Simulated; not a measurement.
# S4Rb4Mn2, PBE: a self-consistent calculation at fixed positions

Program: an electronic-structure code (development build), plane waves with its own PAW datasets. The cell is strained, with displaced atoms. It was generated, and needn't be a real material.

## Input

Lengths are in Å, energies in eV and positions fractional. Keys for the starting density, mixing and convergence are left out.

```yaml
crystal:
  lattice:
    - [-0.074816, 0.152717, 6.277384]
    - [7.015387, 0.236024, -0.084609]
    - [3.762924, 6.811676, -3.021608]
  atoms:
    - { symbol: S, position: [0.904044, 0.279959, 0.808705] }
    - { symbol: S, position: [0.110041, 0.719523, 0.2152] }
    - { symbol: S, position: [0.612816, 0.068513, 0.202203] }
    - { symbol: S, position: [0.429711, 0.89887, 0.822993] }
    - { symbol: Rb, position: [0.119144, 0.189201, 0.288302] }
    - { symbol: Rb, position: [0.862794, 0.803331, 0.69705] }
    - { symbol: Rb, position: [0.349839, 0.486234, 0.70401] }
    - { symbol: Rb, position: [0.631849, 0.490292, 0.299561] }
    - { symbol: Mn, position: [0.264793, 0.003805, 0.006179] }
    - { symbol: Mn, position: [0.750553, 0.996521, 0.003263] }
kpoints:
  mp_grid: { grid: [3, 3, 3], shift: [0.0, 0.5, 0.5] }
magnetization:
  spin_polarized: false
scf:
  occupations: { method: fermi_dirac }
  lower_state_search: "off"
hamiltonian:
  pseudopotentials: { kind: paw }
  xc: pbe
basis:
  ecutwfc: 420
```

## Result

- Free energy: -24481.1473 eV per cell, -2448.1147 eV per atom (its zero depends on the PAW datasets)
- Energy extrapolated to zero smearing: -24480.9378 eV per cell
- Valence electrons: 90
- k-points at the start of the run: 14
- Spin: not polarised

Electrons near each atom are the smooth valence density's integral over a sphere (radii in Å: S 1.32, Rb 1.40, Mn 1.40). The spheres may overlap, only waves up to 11 Å⁻¹ are summed, and the values aren't ionic charges.

| Atom | Electrons |
|---|---|
| S 1 | 5.32 |
| S 2 | 5.29 |
| S 3 | 5.32 |
| S 4 | 5.28 |
| Rb 5 | 7.47 |
| Rb 6 | 7.46 |
| Rb 7 | 7.48 |
| Rb 8 | 7.47 |
| Mn 9 | 14.31 |
| Mn 10 | 14.44 |

Long-wave Fourier components of the smooth valence density, as its integral over the cell times exp(-iG·r), in electrons:

| h k l | d, Å | Re | Im |
|---|---|---|---|
| 0 0 1 | 6.753 | 26.0 | -1.50 |
| 0 1 1 | 6.393 | 24.9 | -2.28 |
| 0 1 0 | 6.054 | 24.6 | -0.06 |
| 1 0 0 | 5.797 | -0.73 | 0.84 |
| 1 0 -1 | 5.584 | -1.80 | 0.26 |
| 1 -1 -1 | 4.734 | -1.33 | 0.74 |
| 1 1 0 | 4.611 | 0.55 | 0.62 |
| 1 1 1 | 3.958 | -7.45 | -3.60 |
| 0 1 2 | 3.907 | 32.5 | -1.06 |
| 1 -1 -2 | 3.891 | -3.87 | 0.64 |
| 1 -1 0 | 3.862 | 3.44 | 2.25 |
| 1 0 1 | 3.745 | -1.92 | -0.41 |
| 0 1 -1 | 3.677 | 32.6 | 1.16 |
| 1 1 -1 | 3.674 | 2.38 | 0.71 |

This state isn't known to be the ground state.
